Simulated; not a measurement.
# Nd2Nb2O8, PBE: a self-consistent calculation at fixed positions

Program: an electronic-structure code (development build), plane waves with its own PAW datasets. The cell is disordered. It was generated, and needn't be a real material.

## Input

Lengths are in Å, energies in eV and positions fractional. Keys for the starting density, mixing and convergence are left out.

```yaml
crystal:
  lattice:
    - [4.837002, -0.064928, 0.37314]
    - [-0.644155, 6.301193, -0.572132]
    - [-0.26877, -0.825194, 5.534216]
  atoms:
    - { symbol: Nd, position: [0.834446, 0.710942, 0.068443] }
    - { symbol: Nd, position: [0.751822, 0.05348, 0.63093] }
    - { symbol: Nb, position: [0.272442, 0.128982, 0.272609] }
    - { symbol: Nb, position: [0.984549, 0.50872, 0.510784] }
    - { symbol: O, position: [0.741293, 0.233442, 0.193134] }
    - { symbol: O, position: [0.281865, 0.778525, 0.35212] }
    - { symbol: O, position: [0.499978, 0.300755, 0.979126] }
    - { symbol: O, position: [0.388723, 0.53488, 0.824842] }
    - { symbol: O, position: [0.416391, 0.707376, 0.625807] }
    - { symbol: O, position: [0.176792, 0.914881, 0.793391] }
    - { symbol: O, position: [0.353441, 0.807498, 0.990651] }
    - { symbol: O, position: [0.266648, 0.174444, 0.748064] }
kpoints:
  mp_grid: { grid: [4, 3, 4], shift: [0.5, 0.5, 0.0] }
magnetization:
  spin_polarized: false
scf:
  occupations: { method: fermi_dirac }
  lower_state_search: "off"
hamiltonian:
  pseudopotentials: { kind: paw }
  xc: pbe
basis:
  ecutwfc: 420
```

## Result

- Free energy: -28284.2161 eV per cell, -2357.0180 eV per atom (its zero depends on the PAW datasets)
- Energy extrapolated to zero smearing: -28283.6308 eV per cell
- Valence electrons: 102
- k-points at the start of the run: 24
- Spin: not polarised

Electrons near each atom are the smooth valence density's integral over a sphere (radii in Å: Nd 1.40, Nb 1.40, O 0.95). The spheres may overlap, only waves up to 11 Å⁻¹ are summed, and the values aren't ionic charges.

| Atom | Electrons |
|---|---|
| Nd 1 | 11.53 |
| Nd 2 | 11.53 |
| Nb 3 | 11.04 |
| Nb 4 | 11.08 |
| O 5 | 5.46 |
| O 6 | 5.48 |
| O 7 | 5.47 |
| O 8 | 5.41 |
| O 9 | 5.47 |
| O 10 | 5.49 |
| O 11 | 5.52 |
| O 12 | 5.47 |

Long-wave Fourier components of the smooth valence density, as its integral over the cell times exp(-iG·r), in electrons:

| h k l | d, Å | Re | Im |
|---|---|---|---|
| 0 1 0 | 6.146 | 6.74 | 4.27 |
| 0 0 1 | 5.452 | 0.11 | 4.73 |
| 1 0 0 | 4.816 | -3.09 | -10.4 |
| 0 1 -1 | 4.637 | 3.22 | 3.67 |
| 1 -1 0 | 4.027 | -7.43 | -7.79 |
| 0 1 1 | 3.683 | -3.27 | 2.90 |
| 1 0 1 | 3.614 | -6.34 | -3.31 |
| 1 0 -1 | 3.605 | -13.0 | 5.55 |
| 1 1 0 | 3.592 | 1.15 | -1.28 |
| 1 -1 1 | 3.503 | 1.62 | -9.68 |
| 1 1 -1 | 3.199 | 8.48 | -5.22 |
| 0 2 0 | 3.073 | -9.86 | -12.6 |
| 1 -1 -1 | 3.028 | 22.3 | -16.7 |
| 0 2 -1 | 2.984 | -14.0 | -6.25 |

This state isn't known to be the ground state.
